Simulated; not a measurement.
# Zr2Te2Pt2, a composed functional: a self-consistent calculation at fixed positions

Program: an electronic-structure code (development build), plane waves with its own PAW datasets. The cell is a known structure type with other elements put in, at an estimated volume. It was generated, and needn't be a real material.

## Input

Lengths are in Å, energies in eV and positions fractional. Keys for the starting density, mixing and convergence are left out.

```yaml
crystal:
  lattice:
    - [3.75279, 0.0, 0.0]
    - [0.0, 3.75279, 0.0]
    - [0.0, 0.0, 9.650438]
  atoms:
    - { symbol: Zr, position: [0.25, 0.25, 0.7238] }
    - { symbol: Zr, position: [0.75, 0.75, 0.2762] }
    - { symbol: Te, position: [0.25, 0.25, 0.1399] }
    - { symbol: Te, position: [0.75, 0.75, 0.8601] }
    - { symbol: Pt, position: [0.75, 0.25, 0.5] }
    - { symbol: Pt, position: [0.25, 0.75, 0.5] }
kpoints:
  mp_grid: { grid: [5, 5, 2], shift: [0.5, 0.5, 0.5] }
magnetization:
  spin_polarized: false
scf:
  occupations: { method: cold, width: 0.2348 }
  lower_state_search: "off"
hamiltonian:
  pseudopotentials: { kind: paw }
  xc: { exchange: r2scan, correlation: pbe }
basis:
  ecutwfc: 500
```

## Result

- Free energy: -47453.3519 eV per cell, -7908.8920 eV per atom (its zero depends on the PAW datasets)
- Energy extrapolated to zero smearing: -47453.3570 eV per cell
- Valence electrons: 92
- k-points at the start of the run: 6
- Spin: not polarised

Electrons near each atom are the smooth valence density's integral over a sphere (radii in Å: Zr 1.40, Te 1.40, Pt 1.40). The spheres may overlap, only waves up to 11 Å⁻¹ are summed, and the values aren't ionic charges.

| Atom | Electrons |
|---|---|
| Zr 1 | 9.93 |
| Zr 2 | 9.93 |
| Te 3 | 14.26 |
| Te 4 | 14.26 |
| Pt 5 | 17.18 |
| Pt 6 | 17.18 |

Long-wave Fourier components of the smooth valence density, as its integral over the cell times exp(-iG·r), in electrons:

| h k l | d, Å | Re | Im |
|---|---|---|---|
| 0 0 1 | 9.650 | -18.6 | 0.00 |
| 0 0 2 | 4.825 | 8.17 | 0.00 |
| 0 1 1 | 3.498 | -2.93 | 0.00 |
| 0 1 -1 | 3.498 | 2.93 | 0.00 |
| 1 0 1 | 3.498 | -2.93 | 0.00 |
| 1 0 -1 | 3.498 | 2.93 | 0.00 |
| 0 0 3 | 3.217 | -34.5 | 0.00 |
| 0 1 2 | 2.962 | -22.1 | 0.00 |
| 0 1 -2 | 2.962 | 22.1 | 0.00 |
| 1 0 2 | 2.962 | -22.1 | 0.00 |
| 1 0 -2 | 2.962 | 22.1 | 0.00 |
| 1 1 0 | 2.654 | -7.60 | 0.00 |
| 1 -1 0 | 2.654 | 7.60 | 0.00 |
| 1 1 1 | 2.559 | -26.9 | 0.00 |

This state isn't known to be the ground state.
